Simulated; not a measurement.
# C2Br6F6B2, PBE: a self-consistent calculation at fixed positions

Program: an electronic-structure code (development build), plane waves with its own PAW datasets. The cell is a known structure type with other elements put in, then strained and with its atoms displaced. It was generated, and needn't be a real material.

## Input

Lengths are in Å, energies in eV and positions fractional. Keys for the starting density, mixing and convergence are left out.

```yaml
crystal:
  lattice:
    - [5.792553, 4.462348, 0.048073]
    - [6.151004, -4.907174, -0.02874]
    - [0.292775, -0.062209, -6.325917]
  atoms:
    - { symbol: C, position: [0.347989, 0.364427, 0.240013] }
    - { symbol: C, position: [0.65061, 0.645781, 0.757725] }
    - { symbol: Br, position: [0.300218, 0.950093, 0.188398] }
    - { symbol: Br, position: [0.049947, 0.70104, 0.806753] }
    - { symbol: Br, position: [0.702846, 0.049459, 0.804322] }
    - { symbol: Br, position: [0.951627, 0.296618, 0.193338] }
    - { symbol: F, position: [0.365079, 0.369323, 0.030199] }
    - { symbol: F, position: [0.632164, 0.629515, 0.970642] }
    - { symbol: Br, position: [0.171296, 0.174545, 0.641116] }
    - { symbol: Br, position: [0.828252, 0.828246, 0.362666] }
    - { symbol: B, position: [0.192082, 0.190499, 0.320568] }
    - { symbol: B, position: [0.808147, 0.805149, 0.682573] }
    - { symbol: F, position: [0.517966, 0.288977, 0.318615] }
    - { symbol: F, position: [0.712399, 0.476757, 0.689908] }
    - { symbol: F, position: [0.479611, 0.708583, 0.683042] }
    - { symbol: F, position: [0.288314, 0.520542, 0.318905] }
kpoints:
  mp_grid: { grid: [3, 3, 3], shift: [0.0, 0.5, 0.5] }
magnetization:
  spin_polarized: false
scf:
  occupations: { method: fermi_dirac }
  lower_state_search: "off"
hamiltonian:
  pseudopotentials: { kind: paw }
  xc: pbe
basis:
  ecutwfc: 420
```

## Result

- Free energy: -22360.0610 eV per cell, -1397.5038 eV per atom (its zero depends on the PAW datasets)
- Energy extrapolated to zero smearing: -22359.8824 eV per cell
- Valence electrons: 98
- k-points at the start of the run: 14
- Spin: not polarised

Electrons near each atom are the smooth valence density's integral over a sphere (radii in Å: C 1.06, Br 1.40, F 0.96, B 1.15). The spheres may overlap, only waves up to 11 Å⁻¹ are summed, and the values aren't ionic charges.

| Atom | Electrons |
|---|---|
| C 1 | 5.57 |
| C 2 | 5.36 |
| Br 3 | 6.02 |
| Br 4 | 6.14 |
| Br 5 | 6.02 |
| Br 6 | 6.13 |
| F 7 | 6.85 |
| F 8 | 6.84 |
| Br 9 | 6.04 |
| Br 10 | 6.05 |
| B 11 | 2.89 |
| B 12 | 2.95 |
| F 13 | 6.85 |
| F 14 | 6.80 |
| F 15 | 6.87 |
| F 16 | 6.86 |

Long-wave Fourier components of the smooth valence density, as its integral over the cell times exp(-iG·r), in electrons:

| h k l | d, Å | Re | Im |
|---|---|---|---|
| 0 1 0 | 7.635 | -14.8 | -0.03 |
| 1 0 0 | 7.100 | -14.1 | -0.14 |
| 0 0 1 | 6.326 | 1.26 | 0.41 |
| 1 1 0 | 5.953 | -2.88 | 0.07 |
| 0 1 1 | 4.973 | -22.5 | -0.09 |
| 0 1 -1 | 4.775 | 14.9 | 0.23 |
| 1 0 1 | 4.755 | -22.6 | 0.03 |
| 1 0 -1 | 4.692 | 15.6 | -0.05 |
| 1 -1 0 | 4.674 | 23.8 | 0.37 |
| 1 1 1 | 4.433 | 14.7 | -0.51 |
| 1 1 -1 | 4.244 | -15.5 | -0.71 |
| 0 2 0 | 3.817 | -7.89 | 0.02 |
| 1 -1 -1 | 3.789 | 0.61 | -0.22 |
| 1 2 0 | 3.755 | 1.93 | 0.01 |

This state isn't known to be the ground state.
